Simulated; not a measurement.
# Te2Gd2Cu2Se6, a composed functional: a self-consistent calculation at fixed positions

Program: an electronic-structure code (development build), plane waves with its own PAW datasets. The cell is disordered. It was generated, and needn't be a real material.

## Input

Lengths are in Å, energies in eV and positions fractional. Keys for the starting density, mixing and convergence are left out.

```yaml
crystal:
  lattice:
    - [6.896791, 0.923637, 0.503726]
    - [0.460091, 6.129661, -0.040061]
    - [0.176832, -0.440451, 7.240157]
  atoms:
    - { symbol: Te, position: [0.724922, 0.417429, 0.929336] }
    - { symbol: Te, position: [0.40622, 0.032272, 0.046902] }
    - { symbol: Gd, position: [0.296946, 0.577212, 0.206825] }
    - { symbol: Gd, position: [0.660211, 0.23773, 0.461809] }
    - { symbol: Cu, position: [0.983288, 0.527387, 0.550994] }
    - { symbol: Cu, position: [0.70623, 0.715682, 0.307521] }
    - { symbol: Se, position: [0.414285, 0.94075, 0.660815] }
    - { symbol: Se, position: [0.014184, 0.234492, 0.17092] }
    - { symbol: Se, position: [0.134418, 0.279035, 0.825407] }
    - { symbol: Se, position: [0.03225, 0.953107, 0.62377] }
    - { symbol: Se, position: [0.371071, 0.556415, 0.770202] }
    - { symbol: Se, position: [0.938159, 0.760556, 0.942473] }
kpoints:
  mp_grid: { grid: [3, 3, 3], shift: [0.5, 0.0, 0.5] }
magnetization:
  spin_polarized: false
scf:
  occupations: { method: gaussian, width: 0.0181 }
  lower_state_search: "off"
hamiltonian:
  pseudopotentials: { kind: paw }
  xc: { exchange: b88, correlation: vwn5 }
basis:
  ecutwfc: 420
```

## Result

- Free energy: -79425.5859 eV per cell, -6618.7988 eV per atom (its zero depends on the PAW datasets)
- Energy extrapolated to zero smearing: -79425.5850 eV per cell
- Valence electrons: 202
- k-points at the start of the run: 14
- Spin: not polarised

Electrons near each atom are the smooth valence density's integral over a sphere (radii in Å: Te 1.40, Gd 1.40, Cu 1.40, Se 1.40). The spheres may overlap, only waves up to 11 Å⁻¹ are summed, and the values aren't ionic charges.

| Atom | Electrons |
|---|---|
| Te 1 | 14.06 |
| Te 2 | 14.09 |
| Gd 3 | 15.81 |
| Gd 4 | 15.81 |
| Cu 5 | 18.19 |
| Cu 6 | 18.15 |
| Se 7 | 15.03 |
| Se 8 | 15.03 |
| Se 9 | 15.08 |
| Se 10 | 14.95 |
| Se 11 | 15.05 |
| Se 12 | 14.88 |

Long-wave Fourier components of the smooth valence density, as its integral over the cell times exp(-iG·r), in electrons:

| h k l | d, Å | Re | Im |
|---|---|---|---|
| 0 0 1 | 7.201 | 3.08 | 14.6 |
| 1 0 0 | 6.791 | 15.6 | -4.25 |
| 0 1 0 | 5.994 | -18.4 | 2.99 |
| 1 0 1 | 5.219 | 18.7 | -6.04 |
| 1 1 0 | 5.059 | -12.9 | -14.4 |
| 0 1 -1 | 4.814 | -5.61 | -11.7 |
| 1 0 -1 | 4.702 | -23.0 | -22.2 |
| 0 1 1 | 4.425 | 0.79 | -0.43 |
| 1 1 1 | 4.150 | -4.93 | -2.42 |
| 1 1 -1 | 4.129 | -1.22 | -14.1 |
| 1 -1 0 | 4.084 | -6.14 | -1.28 |
| 1 -1 1 | 3.752 | 32.2 | -3.15 |
| 0 0 2 | 3.600 | -4.26 | -9.80 |
| 2 0 0 | 3.395 | 15.8 | 9.48 |

A later search on this cell and these settings reached a state 1.3 meV per atom lower, so the state above isn't the ground state.
